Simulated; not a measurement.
# F9Co3Cs3, a composed functional: a self-consistent calculation at fixed positions

Program: an electronic-structure code (development build), plane waves with its own PAW datasets. The cell is strained, with displaced atoms. It was generated, and needn't be a real material.

## Input

Lengths are in Å, energies in eV and positions fractional. Keys for the starting density, mixing and convergence are left out.

```yaml
crystal:
  lattice:
    - [3.239891, 5.316836, 0.04272]
    - [-3.270407, 5.334454, 0.044775]
    - [-3.262735, 1.845486, 7.633611]
  atoms:
    - { symbol: F, position: [0.697443, 0.004138, 0.688914] }
    - { symbol: F, position: [0.269828, 0.010471, 0.67567] }
    - { symbol: F, position: [0.688541, 0.587543, 0.693317] }
    - { symbol: F, position: [0.696097, 0.011662, 0.311174] }
    - { symbol: F, position: [0.292029, 0.012519, 0.317626] }
    - { symbol: F, position: [0.297088, 0.398765, 0.32674] }
    - { symbol: Co, position: [0.523975, 0.9962, 0.488063] }
    - { symbol: Cs, position: [0.010254, 0.995198, 0.991094] }
    - { symbol: F, position: [0.506339, 0.495729, 0.992946] }
    - { symbol: F, position: [0.014178, 0.492729, 0.008402] }
    - { symbol: F, position: [0.513239, 0.963962, 0.997367] }
    - { symbol: Co, position: [0.35705, 0.267463, 0.136349] }
    - { symbol: Co, position: [0.612205, 0.764578, 0.875896] }
    - { symbol: Cs, position: [0.2196, 0.554434, 0.670967] }
    - { symbol: Cs, position: [0.746203, 0.424527, 0.345236] }
kpoints:
  mp_grid: { grid: [4, 4, 3], shift: [0.0, 0.5, 0.0] }
magnetization:
  spin_polarized: false
scf:
  occupations: { method: fermi_dirac, width: 0.0418 }
  lower_state_search: "off"
hamiltonian:
  pseudopotentials: { kind: paw }
  xc: { exchange: r2scan, correlation: pbe }
basis:
  ecutwfc: 500
```

## Result

- Free energy: -39743.3007 eV per cell, -2649.5534 eV per atom (its zero depends on the PAW datasets)
- Energy extrapolated to zero smearing: -39743.2292 eV per cell
- Valence electrons: 141
- k-points at the start of the run: 24
- Spin: not polarised

Electrons near each atom are the smooth valence density's integral over a sphere (radii in Å: F 0.96, Co 1.39, Cs 1.40). The spheres may overlap, only waves up to 11 Å⁻¹ are summed, and the values aren't ionic charges.

| Atom | Electrons |
|---|---|
| F 1 | 6.74 |
| F 2 | 6.71 |
| F 3 | 6.72 |
| F 4 | 6.78 |
| F 5 | 6.75 |
| F 6 | 6.74 |
| Co 7 | 16.69 |
| Cs 8 | 6.70 |
| F 9 | 6.75 |
| F 10 | 6.74 |
| F 11 | 6.76 |
| Co 12 | 16.62 |
| Co 13 | 16.68 |
| Cs 14 | 6.69 |
| Cs 15 | 6.70 |

Long-wave Fourier components of the smooth valence density, as its integral over the cell times exp(-iG·r), in electrons:

| h k l | d, Å | Re | Im |
|---|---|---|---|
| 0 0 1 | 7.617 | 9.50 | -0.88 |
| 0 1 1 | 5.421 | -49.2 | 3.98 |
| 1 0 0 | 5.395 | -46.5 | -0.54 |
| 1 1 0 | 5.168 | -43.3 | 1.30 |
| 0 1 0 | 4.988 | 18.2 | -1.23 |
| 1 0 -1 | 4.970 | 20.5 | -3.05 |
| 1 1 1 | 4.857 | 19.6 | -0.47 |
| 0 1 2 | 4.006 | -12.5 | 8.62 |
| 1 0 1 | 3.993 | -14.4 | -0.90 |
| 1 1 -1 | 3.864 | -17.1 | -5.40 |
| 0 0 2 | 3.809 | 5.79 | 3.80 |
| 0 1 -1 | 3.517 | 11.1 | 2.60 |
| 1 0 -2 | 3.512 | 11.0 | 8.60 |
| 1 1 2 | 3.496 | 7.27 | -2.12 |

This state isn't known to be the ground state.
